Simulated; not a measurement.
# Ge2Li2Al2, HSE06: a self-consistent calculation at fixed positions

Program: an electronic-structure code (development build), plane waves with its own PAW datasets. The cell is strained, with displaced atoms. It was generated, and needn't be a real material.

## Input

Lengths are in Å, energies in eV and positions fractional. Keys for the starting density, mixing and convergence are left out.

```yaml
crystal:
  lattice:
    - [-2.99597, 0.003385, 2.9528]
    - [2.962378, -0.065913, 2.919208]
    - [-0.069299, 5.890366, -0.062528]
  atoms:
    - { symbol: Ge, position: [0.980998, 0.018986, 0.501011] }
    - { symbol: Ge, position: [0.508626, 0.489168, 0.995233] }
    - { symbol: Li, position: [0.016984, 0.534675, 0.716755] }
    - { symbol: Li, position: [0.499703, 0.987697, 0.279022] }
    - { symbol: Al, position: [0.998348, 0.489344, 0.222868] }
    - { symbol: Al, position: [0.542431, 0.011928, 0.727351] }
kpoints:
  mp_grid: { grid: [3, 3, 2], shift: [0, 0, 0] }
magnetization:
  spin_polarized: false
scf:
  occupations: { method: fermi_dirac, width: 0.062 }
hamiltonian:
  pseudopotentials: { kind: paw }
  xc: hse06
basis:
  ecutwfc: 420
```

## Result

The hybrid ran on the mesh above. Its free energy and density were then corrected to a 4×4×3 mesh, by adding the change that a PBE run showed between the two meshes.

- Free energy: -10078.3176 eV per cell, -1679.7196 eV per atom (its zero depends on the PAW datasets)
- Valence electrons: 40
- k-points at the start of the run: 10
- Spin: not polarised

Electrons near each atom are the smooth valence density's integral over a sphere (radii in Å: Ge 1.40, Li 1.40, Al 1.40). The spheres may overlap, only waves up to 11 Å⁻¹ are summed, and the values aren't ionic charges.

| Atom | Electrons |
|---|---|
| Ge 1 | 13.35 |
| Ge 2 | 13.24 |
| Li 3 | 2.98 |
| Li 4 | 3.00 |
| Al 5 | 2.14 |
| Al 6 | 2.19 |

Long-wave Fourier components of the smooth valence density, as the integral over the cell of the density times exp(-iG·r), in electrons:

| h k l | d, Å | Re | Im |
|---|---|---|---|
| 0 0 1 | 5.888 | -0.93 | 0.46 |
| 1 0 0 | 4.206 | -0.03 | 2.12 |
| 0 1 0 | 4.157 | 0.01 | -1.66 |
| 0 1 -1 | 3.448 | -20.9 | 2.95 |
| 1 0 1 | 3.425 | -20.7 | 1.46 |
| 1 0 -1 | 3.421 | -20.7 | -2.81 |
| 0 1 1 | 3.346 | -21.0 | -2.21 |
| 1 -1 0 | 2.978 | 14.5 | 1.16 |
| 0 0 2 | 2.944 | 15.0 | 0.09 |
| 1 1 0 | 2.935 | 14.8 | 0.71 |
| 1 -1 1 | 2.683 | 1.15 | -2.93 |
| 1 1 -1 | 2.650 | 1.44 | -0.44 |
| 1 -1 -1 | 2.633 | 0.54 | -3.58 |
| 1 1 1 | 2.605 | -0.15 | 0.43 |

This state isn't known to be the ground state.
